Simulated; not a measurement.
# Bi2O4Cs2, HSE06: a self-consistent calculation at fixed positions

Program: an electronic-structure code (development build), plane waves with its own PAW datasets. The cell is a known structure type with other elements put in, at an estimated volume. It was generated, and needn't be a real material.

## Input

Lengths are in Å, energies in eV and positions fractional. Keys for the starting density, mixing and convergence are left out.

```yaml
crystal:
  lattice:
    - [5.651816, 0.0, 0.0]
    - [2.825908, -6.599199, 0.0]
    - [0.0, 0.0, -5.879188]
  atoms:
    - { symbol: Bi, position: [0.0, 0.0, 0.75] }
    - { symbol: Bi, position: [0.0, 0.0, 0.25] }
    - { symbol: O, position: [0.103, 0.794, 0.0] }
    - { symbol: O, position: [0.897, 0.206, 0.5] }
    - { symbol: O, position: [0.897, 0.206, 0.0] }
    - { symbol: O, position: [0.103, 0.794, 0.5] }
    - { symbol: Cs, position: [0.319, 0.362, 0.75] }
    - { symbol: Cs, position: [0.681, 0.638, 0.25] }
kpoints:
  mp_grid: { grid: [2, 2, 2], shift: [0, 0, 0] }
magnetization:
  spin_polarized: false
scf:
  occupations: { method: fermi_dirac }
hamiltonian:
  pseudopotentials: { kind: paw }
  xc: hse06
basis:
  ecutwfc: 420
```

## Result

The hybrid ran on the mesh above. Its free energy and density were then corrected to a 4×3×3 mesh, by adding the change that a PBE run showed between the two meshes.

- Free energy: -38412.1615 eV per cell, -4801.5202 eV per atom (its zero depends on the PAW datasets)
- Valence electrons: 72
- k-points at the start of the run: 6
- Spin: not polarised

Electrons near each atom are the smooth valence density's integral over a sphere (radii in Å: Bi 1.40, O 0.95, Cs 1.40). The spheres may overlap, only waves up to 11 Å⁻¹ are summed, and the values aren't ionic charges.

| Atom | Electrons |
|---|---|
| Bi 1 | 13.48 |
| Bi 2 | 13.48 |
| O 3 | 5.80 |
| O 4 | 5.80 |
| O 5 | 5.80 |
| O 6 | 5.80 |
| Cs 7 | 6.69 |
| Cs 8 | 6.69 |

Long-wave Fourier components of the smooth valence density, as the integral over the cell of the density times exp(-iG·r), in electrons:

| h k l | d, Å | Re | Im |
|---|---|---|---|
| 0 1 0 | 6.599 | 22.8 | 0.00 |
| 1 0 0 | 5.196 | 36.2 | 0.00 |
| 1 1 0 | 5.196 | 36.2 | 0.00 |
| 0 1 1 | 4.390 | 7.93 | 0.00 |
| 0 1 -1 | 4.390 | -7.93 | 0.00 |
| 1 0 1 | 3.893 | 8.27 | 0.00 |
| 1 0 -1 | 3.893 | -8.27 | 0.00 |
| 1 1 1 | 3.893 | -8.27 | 0.00 |
| 1 1 -1 | 3.893 | 8.27 | 0.00 |
| 1 2 0 | 3.472 | 18.1 | 0.00 |
| 1 -1 0 | 3.472 | 18.1 | 0.00 |
| 0 2 0 | 3.300 | -0.50 | 0.00 |
| 1 2 1 | 2.989 | 1.61 | 0.00 |
| 1 2 -1 | 2.989 | -1.61 | 0.00 |

This state isn't known to be the ground state.
